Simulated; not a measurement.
# Ti5Zr, a composed functional: a self-consistent calculation at fixed positions

Program: an electronic-structure code (development build), plane waves with its own PAW datasets. The cell is a known structure type with other elements put in, at an estimated volume. It was generated, and needn't be a real material.

## Input

Lengths are in Å, energies in eV and positions fractional. Keys for the starting density, mixing and convergence are left out.

```yaml
crystal:
  lattice:
    - [2.47858269, 4.29302715, 0.0]
    - [-2.47858269, 4.29302715, 0.0]
    - [0.0, 0.0, 4.13266766]
  atoms:
    - { symbol: Ti, position: [0.5, 0.5, 0.5], spin: 1.0 }
    - { symbol: Ti, position: [0.5, 0.0, 0.5], spin: 1.0 }
    - { symbol: Ti, position: [0.0, 0.5, 0.5], spin: 1.0 }
    - { symbol: Zr, position: [0.0, 0.0, 0.0] }
    - { symbol: Ti, position: [0.3333, 0.3334, 0.0], spin: 1.0 }
    - { symbol: Ti, position: [0.6666, 0.6667, 0.0], spin: 1.0 }
kpoints:
  mp_grid: { grid: [4, 4, 4], shift: [0, 0, 0] }
magnetization:
  spin_polarized: true
scf:
  occupations: { method: fermi_dirac, width: 0.0574 }
hamiltonian:
  pseudopotentials: { kind: paw }
  xc:
    exchange: hjs_pbesol
    correlation: pbesol
    exx: { coeff: 0.301, omega: 0.253 }
basis:
  ecutwfc: 420
```

## Result

- Free energy: -16555.8487 eV per cell, -2759.3081 eV per atom (its zero depends on the PAW datasets)
- Energy extrapolated to zero smearing: -16555.8288 eV per cell
- Valence electrons: 72
- k-points at the start of the run: 21
- Spin: collinear
- Total spin moment of the cell: about 2.1 μB

Electrons near each atom are the smooth valence density's integral over a sphere (radii in Å: Ti 1.40, Zr 1.40). The spheres may overlap, only waves up to 11 Å⁻¹ are summed, and the values aren't ionic charges. The spin moments are the program's own, from other spheres that don't overlap.

| Atom | Electrons | Spin moment, μB |
|---|---|---|
| Ti 1 | 11.67 | 0.45 |
| Ti 2 | 11.67 | 0.45 |
| Ti 3 | 11.67 | 0.45 |
| Zr 4 | 10.15 | -0.09 |
| Ti 5 | 11.63 | 0.14 |
| Ti 6 | 11.63 | 0.14 |

Long-wave Fourier components of the smooth valence density, as its integral over the cell times exp(-iG·r), in electrons:

| h k l | d, Å | Re | Im |
|---|---|---|---|
| 0 1 0 | 4.293 | -10.2 | 0.00 |
| 1 0 0 | 4.293 | -10.2 | 0.00 |
| 1 1 0 | 4.293 | -10.2 | 0.00 |
| 0 0 1 | 4.133 | -0.91 | 0.00 |
| 0 1 1 | 2.977 | 5.92 | 0.00 |
| 0 1 -1 | 2.977 | 5.92 | 0.00 |
| 1 0 1 | 2.977 | 5.92 | 0.00 |
| 1 0 -1 | 2.977 | 5.92 | 0.00 |
| 1 1 1 | 2.977 | 5.92 | 0.00 |
| 1 1 -1 | 2.977 | 5.92 | 0.00 |
| 1 -1 0 | 2.479 | 10.7 | 0.01 |
| 1 2 0 | 2.479 | 10.7 | 0.00 |
| 2 1 0 | 2.479 | 10.7 | 0.00 |
| 0 2 0 | 2.147 | 14.0 | 0.00 |

This state isn't known to be the ground state.
